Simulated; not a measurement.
# As2Bi2Ca, a composed functional: a self-consistent calculation at fixed positions

Program: an electronic-structure code (development build), plane waves with its own PAW datasets. The cell is a known structure type with other elements put in, at an estimated volume. It was generated, and needn't be a real material.

## Input

Lengths are in Å, energies in eV and positions fractional. Keys for the starting density, mixing and convergence are left out.

```yaml
crystal:
  lattice:
    - [4.522324, 0.0, 0.0]
    - [-2.261162, 3.91645, 0.0]
    - [0.0, 0.0, 7.398855]
  atoms:
    - { symbol: As, position: [0.3333, 0.6667, 0.2382] }
    - { symbol: As, position: [0.6667, 0.3333, 0.7618] }
    - { symbol: Bi, position: [0.3333, 0.6667, 0.6331] }
    - { symbol: Bi, position: [0.6667, 0.3333, 0.3669] }
    - { symbol: Ca, position: [0.0, 0.0, 0.0] }
kpoints:
  mp_grid: { grid: [5, 5, 3], shift: [0.0, 0.0, 0.5] }
magnetization:
  spin_polarized: false
scf:
  occupations: { method: fermi_dirac, width: 0.1231 }
  lower_state_search: "off"
hamiltonian:
  pseudopotentials: { kind: paw }
  xc: { exchange: { rpbe: 0.39, b88: 0.61 }, correlation: pbe }
basis:
  ecutwfc: 420
```

## Result

- Free energy: -36410.4859 eV per cell, -7282.0972 eV per atom (its zero depends on the PAW datasets)
- Energy extrapolated to zero smearing: -36410.4080 eV per cell
- Valence electrons: 70
- k-points at the start of the run: 24
- Spin: not polarised

Electrons near each atom are the smooth valence density's integral over a sphere (radii in Å: As 1.40, Bi 1.40, Ca 1.40). The spheres may overlap, only waves up to 11 Å⁻¹ are summed, and the values aren't ionic charges.

| Atom | Electrons |
|---|---|
| As 1 | 14.12 |
| As 2 | 14.12 |
| Bi 3 | 12.90 |
| Bi 4 | 12.90 |
| Ca 5 | 8.42 |

Long-wave Fourier components of the smooth valence density, as its integral over the cell times exp(-iG·r), in electrons:

| h k l | d, Å | Re | Im |
|---|---|---|---|
| 0 0 1 | 7.399 | -6.85 | 0.00 |
| 0 1 0 | 3.916 | -14.9 | 0.00 |
| 1 0 0 | 3.916 | -14.9 | 0.00 |
| 1 -1 0 | 3.916 | -15.0 | 0.00 |
| 0 0 2 | 3.699 | -17.9 | 0.00 |
| 0 1 1 | 3.461 | 18.8 | 0.00 |
| 0 1 -1 | 3.461 | 4.10 | 0.00 |
| 1 0 1 | 3.461 | 4.10 | 0.00 |
| 1 0 -1 | 3.461 | 18.8 | 0.00 |
| 1 -1 1 | 3.461 | 18.8 | 0.00 |
| 1 -1 -1 | 3.461 | 4.11 | 0.00 |
| 0 1 2 | 2.689 | 29.2 | 0.00 |
| 0 1 -2 | 2.689 | 0.66 | 0.00 |
| 1 0 2 | 2.689 | 0.66 | 0.00 |

This state isn't known to be the ground state.
